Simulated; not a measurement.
# Fe6Ga6Sc, r2SCAN: a self-consistent calculation at fixed positions

Program: an electronic-structure code (development build), plane waves with its own PAW datasets. The cell matches entry 1524060 of the Crystallography Open Database, at 1.009 times its volume per atom.

## Input

Lengths are in Å, energies in eV and positions fractional. Keys for the starting density, mixing and convergence are left out.

```yaml
crystal:
  lattice:
    - [0.0, 0.0, 5.023867]
    - [4.228012, -4.319282, 2.511933]
    - [4.228012, 4.319282, -2.511933]
  atoms:
    - { symbol: Fe, position: [0.5, 0.757, 0.757] }
    - { symbol: Fe, position: [0.5, 0.243, 0.243] }
    - { symbol: Ga, position: [0.335, 0.165, 0.835] }
    - { symbol: Ga, position: [0.665, 0.835, 0.165] }
    - { symbol: Ga, position: [0.0, 0.336, 0.336] }
    - { symbol: Ga, position: [0.0, 0.664, 0.664] }
    - { symbol: Sc, position: [0.0, 0.0, 0.0] }
    - { symbol: Ga, position: [0.345, 0.655, 0.345] }
    - { symbol: Ga, position: [0.655, 0.345, 0.655] }
    - { symbol: Fe, position: [0.5, 0.0, 0.5] }
    - { symbol: Fe, position: [0.0, 0.0, 0.5] }
    - { symbol: Fe, position: [0.5, 0.5, 0.0] }
    - { symbol: Fe, position: [0.0, 0.5, 0.0] }
kpoints:
  mp_grid: { grid: [4, 3, 3], shift: [0.5, 0.5, 0.5] }
magnetization:
  spin_polarized: false
scf:
  occupations: { method: fermi_dirac }
  lower_state_search: "off"
hamiltonian:
  pseudopotentials: { kind: paw }
  xc: r2scan
basis:
  ecutwfc: 500
```

## Result

- Free energy: -51795.7700 eV per cell, -3984.2900 eV per atom (its zero depends on the PAW datasets)
- Energy extrapolated to zero smearing: -51795.3741 eV per cell
- Valence electrons: 185
- k-points at the start of the run: 12
- Spin: not polarised

Electrons near each atom are the smooth valence density's integral over a sphere (radii in Å: Fe 1.40, Ga 1.40, Sc 1.40). The spheres may overlap, only waves up to 11 Å⁻¹ are summed, and the values aren't ionic charges.

| Atom | Electrons |
|---|---|
| Fe 1 | 16.03 |
| Fe 2 | 16.03 |
| Ga 3 | 12.33 |
| Ga 4 | 12.33 |
| Ga 5 | 12.20 |
| Ga 6 | 12.20 |
| Sc 7 | 9.37 |
| Ga 8 | 12.25 |
| Ga 9 | 12.25 |
| Fe 10 | 15.97 |
| Fe 11 | 15.97 |
| Fe 12 | 15.97 |
| Fe 13 | 15.97 |

Long-wave Fourier components of the smooth valence density, as its integral over the cell times exp(-iG·r), in electrons:

| h k l | d, Å | Re | Im |
|---|---|---|---|
| 0 0 1 | 6.043 | -2.66 | 0.00 |
| 0 1 0 | 6.043 | -2.66 | 0.00 |
| 1 0 0 | 4.343 | -20.4 | 0.00 |
| 1 1 -1 | 4.343 | -20.4 | 0.00 |
| 0 1 -1 | 4.319 | -15.7 | 0.00 |
| 1 0 -1 | 4.319 | -4.12 | 0.00 |
| 1 1 0 | 4.319 | -4.12 | 0.00 |
| 0 1 1 | 4.228 | -39.9 | 0.00 |
| 1 0 1 | 3.054 | -2.04 | 0.00 |
| 1 1 -2 | 3.054 | -2.04 | 0.00 |
| 1 2 -1 | 3.054 | -2.04 | 0.00 |
| 1 -1 0 | 3.054 | -2.04 | 0.00 |
| 1 0 -2 | 3.029 | 1.08 | 0.00 |
| 1 2 0 | 3.029 | 1.08 | 0.00 |

This state isn't known to be the ground state.
